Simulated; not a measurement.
# Cs3S2O8H, PBE: a self-consistent calculation at fixed positions

Program: an electronic-structure code (development build), plane waves with its own PAW datasets. The cell is a known structure type with other elements put in, then strained and with its atoms displaced. It was generated, and needn't be a real material.

## Input

Lengths are in Å, energies in eV and positions fractional. Keys for the starting density, mixing and convergence are left out.

```yaml
crystal:
  lattice:
    - [5.429492, 3.173188, 0.059996]
    - [5.530309, -3.345256, -0.074593]
    - [3.244369, -0.215341, -7.892788]
  atoms:
    - { symbol: Cs, position: [0.007925, 0.045639, 0.979921] }
    - { symbol: Cs, position: [0.213103, 0.229617, 0.395987] }
    - { symbol: Cs, position: [0.796911, 0.822489, 0.606701] }
    - { symbol: S, position: [0.443802, 0.469819, 0.745857] }
    - { symbol: S, position: [0.614759, 0.513158, 0.249126] }
    - { symbol: O, position: [0.724621, 0.264613, 0.307869] }
    - { symbol: O, position: [0.751117, 0.312526, 0.68538] }
    - { symbol: O, position: [0.294825, 0.73561, 0.685953] }
    - { symbol: O, position: [0.271323, 0.678172, 0.306567] }
    - { symbol: O, position: [0.377413, 0.408738, 0.97602] }
    - { symbol: O, position: [0.602132, 0.626181, 0.015378] }
    - { symbol: O, position: [0.290642, 0.290297, 0.748797] }
    - { symbol: O, position: [0.698641, 0.691706, 0.284857] }
    - { symbol: H, position: [0.528968, 0.504754, 0.979987] }
kpoints:
  mp_grid: { grid: [4, 3, 3], shift: [0.0, 0.0, 0.0] }
magnetization:
  spin_polarized: false
scf:
  occupations: { method: fermi_dirac }
  lower_state_search: "off"
hamiltonian:
  pseudopotentials: { kind: paw }
  xc: pbe
basis:
  ecutwfc: 420
```

## Result

- Free energy: -23368.3723 eV per cell, -1669.1694 eV per atom (its zero depends on the PAW datasets)
- Energy extrapolated to zero smearing: -23368.3723 eV per cell
- Valence electrons: 88
- k-points at the start of the run: 19
- Spin: not polarised

Electrons near each atom are the smooth valence density's integral over a sphere (radii in Å: Cs 1.40, S 1.32, O 0.95, H 0.66). The spheres may overlap, only waves up to 11 Å⁻¹ are summed, and the values aren't ionic charges.

| Atom | Electrons |
|---|---|
| Cs 1 | 6.70 |
| Cs 2 | 6.70 |
| Cs 3 | 6.69 |
| S 4 | 7.06 |
| S 5 | 7.75 |
| O 6 | 6.01 |
| O 7 | 5.58 |
| O 8 | 5.82 |
| O 9 | 5.48 |
| O 10 | 5.57 |
| O 11 | 5.59 |
| O 12 | 5.52 |
| O 13 | 5.66 |
| H 14 | 0.70 |

Long-wave Fourier components of the smooth valence density, as its integral over the cell times exp(-iG·r), in electrons:

| h k l | d, Å | Re | Im |
|---|---|---|---|
| 0 0 1 | 7.883 | -1.91 | 1.40 |
| 0 1 0 | 5.511 | -17.5 | -2.06 |
| 1 0 0 | 5.446 | -13.4 | 0.37 |
| 1 1 1 | 5.271 | -2.13 | -1.48 |
| 0 1 1 | 5.138 | 1.58 | 1.22 |
| 1 1 0 | 5.065 | 16.7 | -2.91 |
| 1 0 1 | 4.886 | 4.08 | -1.23 |
| 1 0 -1 | 4.162 | -12.1 | -1.91 |
| 0 1 -1 | 4.077 | -9.20 | -2.95 |
| 0 0 2 | 3.942 | -13.6 | 3.08 |
| 1 1 2 | 3.916 | -5.73 | -1.52 |
| 1 1 -1 | 3.673 | 14.1 | -2.09 |
| 0 1 2 | 3.652 | 16.8 | -1.13 |
| 1 0 2 | 3.487 | 12.9 | -1.07 |

This state isn't known to be the ground state.
